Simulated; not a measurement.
# SeBi2O2, r2SCAN: a self-consistent calculation at fixed positions

Program: an electronic-structure code (development build), plane waves with its own PAW datasets. The cell is disordered. It was generated, and needn't be a real material.

## Input

Lengths are in Å, energies in eV and positions fractional. Keys for the starting density, mixing and convergence are left out.

```yaml
crystal:
  lattice:
    - [4.562139, -0.467962, 1.126511]
    - [0.030148, 4.354686, -0.217594]
    - [-0.875714, -0.450784, 4.802367]
  atoms:
    - { symbol: Se, position: [0.255839, 0.523552, 0.538133] }
    - { symbol: Bi, position: [0.178841, 0.949357, 0.129591] }
    - { symbol: Bi, position: [0.651105, 0.470799, 0.973335] }
    - { symbol: O, position: [0.964831, 0.074619, 0.674153] }
    - { symbol: O, position: [0.477243, 0.051833, 0.56909] }
kpoints:
  mp_grid: { grid: [4, 4, 4], shift: [0.0, 0.5, 0.5] }
magnetization:
  spin_polarized: false
scf:
  occupations: { method: fermi_dirac }
  lower_state_search: "off"
hamiltonian:
  pseudopotentials: { kind: paw }
  xc: r2scan
basis:
  ecutwfc: 500
```

## Result

- Free energy: -31430.2853 eV per cell, -6286.0571 eV per atom (its zero depends on the PAW datasets)
- Energy extrapolated to zero smearing: -31430.2252 eV per cell
- Valence electrons: 58
- k-points at the start of the run: 32
- Spin: not polarised

Electrons near each atom are the smooth valence density's integral over a sphere (radii in Å: Se 1.40, Bi 1.40, O 0.95). The spheres may overlap, only waves up to 11 Å⁻¹ are summed, and the values aren't ionic charges.

| Atom | Electrons |
|---|---|
| Se 1 | 14.78 |
| Bi 2 | 12.68 |
| Bi 3 | 12.65 |
| O 4 | 5.40 |
| O 5 | 5.40 |

Long-wave Fourier components of the smooth valence density, as the integral over the cell of the density times exp(-iG·r), in electrons:

| h k l | d, Å | Re | Im |
|---|---|---|---|
| 0 0 1 | 4.845 | -1.65 | 3.97 |
| 1 0 0 | 4.689 | -2.24 | -13.9 |
| 0 1 0 | 4.296 | -3.46 | -0.73 |
| 1 0 1 | 3.469 | -4.91 | 11.5 |
| 0 1 -1 | 3.456 | -2.13 | 5.69 |
| 1 -1 0 | 3.330 | 2.96 | -4.12 |
| 1 0 -1 | 3.279 | 4.83 | 14.1 |
| 1 1 0 | 3.027 | 13.1 | -0.61 |
| 0 1 1 | 3.018 | 6.24 | -2.99 |
| 1 -1 1 | 2.952 | -1.53 | -21.1 |
| 1 1 -1 | 2.639 | 12.4 | -17.3 |
| 1 -1 -1 | 2.575 | 13.7 | -20.1 |
| 1 1 1 | 2.502 | 3.28 | -17.0 |
| 0 0 2 | 2.422 | 13.8 | -14.2 |

This state isn't known to be the ground state.
